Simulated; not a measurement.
# Bi2O4ClGd, PBE: a self-consistent calculation at fixed positions

Program: an electronic-structure code (development build), plane waves with its own PAW datasets. The cell is disordered. It was generated, and needn't be a real material.

## Input

Lengths are in Å, energies in eV and positions fractional. Keys for the starting density, mixing and convergence are left out.

```yaml
crystal:
  lattice:
    - [5.547365, 0.302247, -0.101858]
    - [1.094529, 6.427592, 0.447631]
    - [0.141869, -0.688059, 4.129044]
  atoms:
    - { symbol: Bi, position: [0.917407, 0.538706, 0.782553] }
    - { symbol: Bi, position: [0.928642, 0.862264, 0.326714] }
    - { symbol: O, position: [0.833671, 0.046086, 0.854849] }
    - { symbol: O, position: [0.185862, 0.987683, 0.926713] }
    - { symbol: O, position: [0.528316, 0.973112, 0.026035] }
    - { symbol: O, position: [0.329727, 0.698539, 0.011199] }
    - { symbol: Cl, position: [0.994701, 0.262033, 0.234145] }
    - { symbol: Gd, position: [0.480295, 0.302889, 0.517355] }
kpoints:
  mp_grid: { grid: [4, 3, 4], shift: [0.5, 0.5, 0.0] }
magnetization:
  spin_polarized: false
scf:
  occupations: { method: fermi_dirac }
  lower_state_search: "off"
hamiltonian:
  pseudopotentials: { kind: paw }
  xc: pbe
basis:
  ecutwfc: 420
```

## Result

- Free energy: -37456.5333 eV per cell, -4682.0667 eV per atom (its zero depends on the PAW datasets)
- Energy extrapolated to zero smearing: -37456.0276 eV per cell
- Valence electrons: 79
- k-points at the start of the run: 24
- Spin: not polarised

Electrons near each atom are the smooth valence density's integral over a sphere (radii in Å: Bi 1.40, O 0.95, Cl 1.28, Gd 1.40). The spheres may overlap, only waves up to 11 Å⁻¹ are summed, and the values aren't ionic charges.

| Atom | Electrons |
|---|---|
| Bi 1 | 12.87 |
| Bi 2 | 12.71 |
| O 3 | 5.47 |
| O 4 | 5.34 |
| O 5 | 5.34 |
| O 6 | 5.33 |
| Cl 7 | 6.29 |
| Gd 8 | 15.70 |

Long-wave Fourier components of the smooth valence density, as its integral over the cell times exp(-iG·r), in electrons:

| h k l | d, Å | Re | Im |
|---|---|---|---|
| 0 1 0 | 6.349 | 5.15 | -2.66 |
| 1 0 0 | 5.419 | 8.91 | 5.29 |
| 1 1 0 | 4.662 | 0.98 | 14.0 |
| 0 0 1 | 4.170 | 2.68 | 2.87 |
| 1 -1 0 | 3.735 | 1.30 | -11.5 |
| 0 1 -1 | 3.643 | 7.12 | 22.4 |
| 1 0 1 | 3.349 | 3.66 | -5.16 |
| 0 1 1 | 3.347 | 11.6 | 3.97 |
| 1 0 -1 | 3.263 | 7.72 | -2.92 |
| 1 1 -1 | 3.179 | -4.73 | -12.4 |
| 0 2 0 | 3.175 | 2.57 | 8.49 |
| 1 2 0 | 3.049 | 10.3 | 3.71 |
| 1 1 1 | 3.042 | 2.61 | -22.0 |
| 1 -1 1 | 2.889 | -8.24 | 5.05 |

This state isn't known to be the ground state.
